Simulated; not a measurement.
# Cd2, PBE: a self-consistent calculation at fixed positions

Program: an electronic-structure code (development build), plane waves with its own PAW datasets. The cell is a known structure type with other elements put in, at an estimated volume. It was generated, and needn't be a real material.

## Input

Lengths are in Å, energies in eV and positions fractional. Keys for the starting density, mixing and convergence are left out.

```yaml
crystal:
  lattice:
    - [3.224595, 0.0, 0.0]
    - [-1.612298, 2.792585, 0.0]
    - [0.0, 0.0, 5.157676]
  atoms:
    - { symbol: Cd, position: [0.3333, 0.6667, 0.25] }
    - { symbol: Cd, position: [0.6666, 0.3333, 0.75] }
kpoints:
  mp_grid: { grid: [6, 6, 4], shift: [0.0, 0.0, 0.5] }
magnetization:
  spin_polarized: false
scf:
  occupations: { method: fermi_dirac }
  lower_state_search: "off"
hamiltonian:
  pseudopotentials: { kind: paw }
  xc: pbe
basis:
  ecutwfc: 420
```

## Result

- Free energy: -16508.8454 eV per cell, -8254.4227 eV per atom (its zero depends on the PAW datasets)
- Energy extrapolated to zero smearing: -16508.8275 eV per cell
- Valence electrons: 40
- k-points at the start of the run: 26
- Spin: not polarised

Electrons near each atom are the smooth valence density's integral over a sphere (radii in Å: Cd 1.40). The spheres may overlap, only waves up to 11 Å⁻¹ are summed, and the values aren't ionic charges.

| Atom | Electrons |
|---|---|
| Cd 1 | 18.67 |
| Cd 2 | 18.67 |

Long-wave Fourier components of the smooth valence density, as its integral over the cell times exp(-iG·r), in electrons:

| h k l | d, Å | Re | Im |
|---|---|---|---|
| 0 1 0 | 2.793 | -12.8 | 0.00 |
| 1 0 0 | 2.793 | -12.8 | 0.00 |
| 1 -1 0 | 2.793 | -12.8 | 0.00 |
| 0 0 2 | 2.579 | -23.9 | 0.00 |
| 0 1 1 | 2.456 | 19.9 | 0.00 |
| 0 1 -1 | 2.456 | -19.9 | 0.00 |
| 1 0 1 | 2.456 | -19.9 | -0.01 |
| 1 0 -1 | 2.456 | 19.9 | 0.01 |
| 1 -1 1 | 2.456 | 19.9 | 0.01 |
| 1 -1 -1 | 2.456 | -19.9 | -0.01 |
| 0 1 2 | 1.895 | 8.64 | 0.00 |
| 0 1 -2 | 1.895 | 8.64 | 0.00 |
| 1 0 2 | 1.895 | 8.64 | 0.00 |
| 1 0 -2 | 1.895 | 8.64 | 0.00 |

This state isn't known to be the ground state.
